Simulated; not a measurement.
# Se4Pd2O10, r2SCAN: a self-consistent calculation at fixed positions

Program: an electronic-structure code (development build), plane waves with its own PAW datasets. The cell is strained, with displaced atoms. It was generated, and needn't be a real material.

## Input

Lengths are in Å, energies in eV and positions fractional. Keys for the starting density, mixing and convergence are left out.

```yaml
crystal:
  lattice:
    - [0.014845, 5.442132, -0.031452]
    - [6.113831, -2.704753, 0.115785]
    - [2.108624, 0.044745, -6.66538]
  atoms:
    - { symbol: Se, position: [0.4682, 0.706032, 0.311248] }
    - { symbol: Se, position: [0.725642, 0.245633, 0.184865] }
    - { symbol: Se, position: [0.569218, 0.288646, 0.669062] }
    - { symbol: Se, position: [0.283947, 0.750536, 0.821482] }
    - { symbol: Pd, position: [0.016151, 0.019048, 0.500285] }
    - { symbol: Pd, position: [0.999346, 6.6e-05, 0.998901] }
    - { symbol: O, position: [0.647133, 0.728685, 0.533524] }
    - { symbol: O, position: [0.913393, 0.266306, 0.007324] }
    - { symbol: O, position: [0.366842, 0.271142, 0.521706] }
    - { symbol: O, position: [0.127689, 0.737082, 0.043411] }
    - { symbol: O, position: [0.450513, 0.997732, 0.246325] }
    - { symbol: O, position: [0.567629, 0.997855, 0.746776] }
    - { symbol: O, position: [0.657564, 0.733529, 0.128057] }
    - { symbol: O, position: [0.902804, 0.240242, 0.361638] }
    - { symbol: O, position: [0.367852, 0.282887, 0.851252] }
    - { symbol: O, position: [0.090775, 0.721433, 0.641956] }
kpoints:
  mp_grid: { grid: [4, 3, 3], shift: [0.0, 0.5, 0.0] }
magnetization:
  spin_polarized: false
scf:
  occupations: { method: fermi_dirac }
  lower_state_search: "off"
hamiltonian:
  pseudopotentials: { kind: paw }
  xc: r2scan
total_charge: -1
basis:
  ecutwfc: 500
```

## Result

- Free energy: -41541.6227 eV per cell, -2596.3514 eV per atom (its zero depends on the PAW datasets)
- Energy extrapolated to zero smearing: -41541.5494 eV per cell
- Valence electrons: 161
- k-points at the start of the run: 19
- Spin: not polarised

Electrons near each atom are the smooth valence density's integral over a sphere (radii in Å: Se 1.40, Pd 1.40, O 0.95). The spheres may overlap, only waves up to 11 Å⁻¹ are summed, and the values aren't ionic charges.

| Atom | Electrons |
|---|---|
| Se 1 | 16.49 |
| Se 2 | 18.17 |
| Se 3 | 17.43 |
| Se 4 | 17.00 |
| Pd 5 | 17.62 |
| Pd 6 | 17.53 |
| O 7 | 5.64 |
| O 8 | 6.03 |
| O 9 | 6.10 |
| O 10 | 5.75 |
| O 11 | 5.85 |
| O 12 | 5.85 |
| O 13 | 5.97 |
| O 14 | 6.03 |
| O 15 | 5.83 |
| O 16 | 5.80 |

Long-wave Fourier components of the smooth valence density, as its integral over the cell times exp(-iG·r), in electrons:

| h k l | d, Å | Re | Im |
|---|---|---|---|
| 0 0 1 | 6.699 | -0.33 | -0.07 |
| 0 1 0 | 5.866 | 30.9 | -1.86 |
| 0 1 1 | 5.214 | 2.58 | 3.13 |
| 1 0 0 | 4.940 | -5.99 | 2.07 |
| 1 -1 0 | 4.933 | -2.88 | 3.23 |
| 1 0 1 | 4.251 | 34.3 | -3.05 |
| 1 -1 -1 | 4.198 | -39.2 | 2.31 |
| 0 1 -1 | 3.896 | 3.08 | 5.15 |
| 1 -1 1 | 3.779 | 8.25 | 2.59 |
| 1 0 -1 | 3.748 | -7.58 | 0.54 |
| 0 1 2 | 3.350 | 4.48 | -1.82 |
| 0 0 2 | 3.349 | 1.14 | -7.66 |
| 1 1 1 | 3.181 | -18.1 | -0.46 |
| 1 1 0 | 3.178 | 46.4 | -2.82 |

This state isn't known to be the ground state.
